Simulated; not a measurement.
# In2Te4Li2, HSE06: a self-consistent calculation at fixed positions

Program: an electronic-structure code (development build), plane waves with its own PAW datasets. The cell is a known structure type with other elements put in, then strained and with its atoms displaced. It was generated, and needn't be a real material.

## Input

Lengths are in Å, energies in eV and positions fractional. Keys for the starting density, mixing and convergence are left out.

```yaml
crystal:
  lattice:
    - [-0.005801, 6.187192, 0.006478]
    - [6.438053, -0.005801, -0.038082]
    - [3.25332, 3.084368, -6.172304]
  atoms:
    - { symbol: In, position: [0.501826, 0.503793, 0.994925] }
    - { symbol: In, position: [0.265063, 0.7507, 0.486754] }
    - { symbol: Te, position: [0.375668, 0.377277, 0.749365] }
    - { symbol: Te, position: [0.609582, 0.134549, 0.24411] }
    - { symbol: Te, position: [0.881262, 0.861508, 0.738475] }
    - { symbol: Te, position: [0.126284, 0.620566, 0.246923] }
    - { symbol: Li, position: [0.989526, 0.992509, 0.012538] }
    - { symbol: Li, position: [0.744715, 0.24706, 0.508984] }
kpoints:
  mp_grid: { grid: [2, 2, 2], shift: [0, 0, 0] }
magnetization:
  spin_polarized: false
scf:
  occupations: { method: fermi_dirac }
hamiltonian:
  pseudopotentials: { kind: paw }
  xc: hse06
basis:
  ecutwfc: 420
```

## Result

The hybrid ran on the mesh above. Its free energy and density were then corrected to a 3×3×3 mesh, by adding the change that a PBE run showed between the two meshes.

- Free energy: -39555.8164 eV per cell, -4944.4771 eV per atom (its zero depends on the PAW datasets)
- Valence electrons: 96
- k-points at the start of the run: 8
- Spin: not polarised

Electrons near each atom are the smooth valence density's integral over a sphere (radii in Å: In 1.40, Te 1.40, Li 1.40). The spheres may overlap, only waves up to 11 Å⁻¹ are summed, and the values aren't ionic charges.

| Atom | Electrons |
|---|---|
| In 1 | 11.62 |
| In 2 | 11.58 |
| Te 3 | 14.25 |
| Te 4 | 14.29 |
| Te 5 | 14.25 |
| Te 6 | 14.25 |
| Li 7 | 2.68 |
| Li 8 | 2.72 |

Long-wave Fourier components of the smooth valence density, as the integral over the cell of the density times exp(-iG·r), in electrons:

| h k l | d, Å | Re | Im |
|---|---|---|---|
| 0 0 1 | 6.156 | -0.25 | -0.62 |
| 0 1 1 | 5.733 | -9.57 | -9.52 |
| 0 1 0 | 5.677 | -10.1 | 8.76 |
| 1 0 0 | 5.533 | -9.93 | -9.29 |
| 1 0 1 | 5.524 | -9.73 | 8.72 |
| 1 -1 0 | 4.465 | 0.10 | -1.87 |
| 1 1 1 | 4.457 | 0.05 | 0.32 |
| 1 -1 -1 | 3.631 | 19.9 | -44.8 |
| 1 1 2 | 3.622 | 25.2 | -42.8 |
| 1 1 0 | 3.599 | 20.4 | 42.7 |
| 1 -1 1 | 3.598 | 19.8 | 43.4 |
| 0 1 2 | 3.480 | -5.61 | 4.57 |
| 0 1 -1 | 3.442 | -6.21 | -6.15 |
| 1 0 -1 | 3.423 | -4.79 | 5.45 |

This state isn't known to be the ground state.
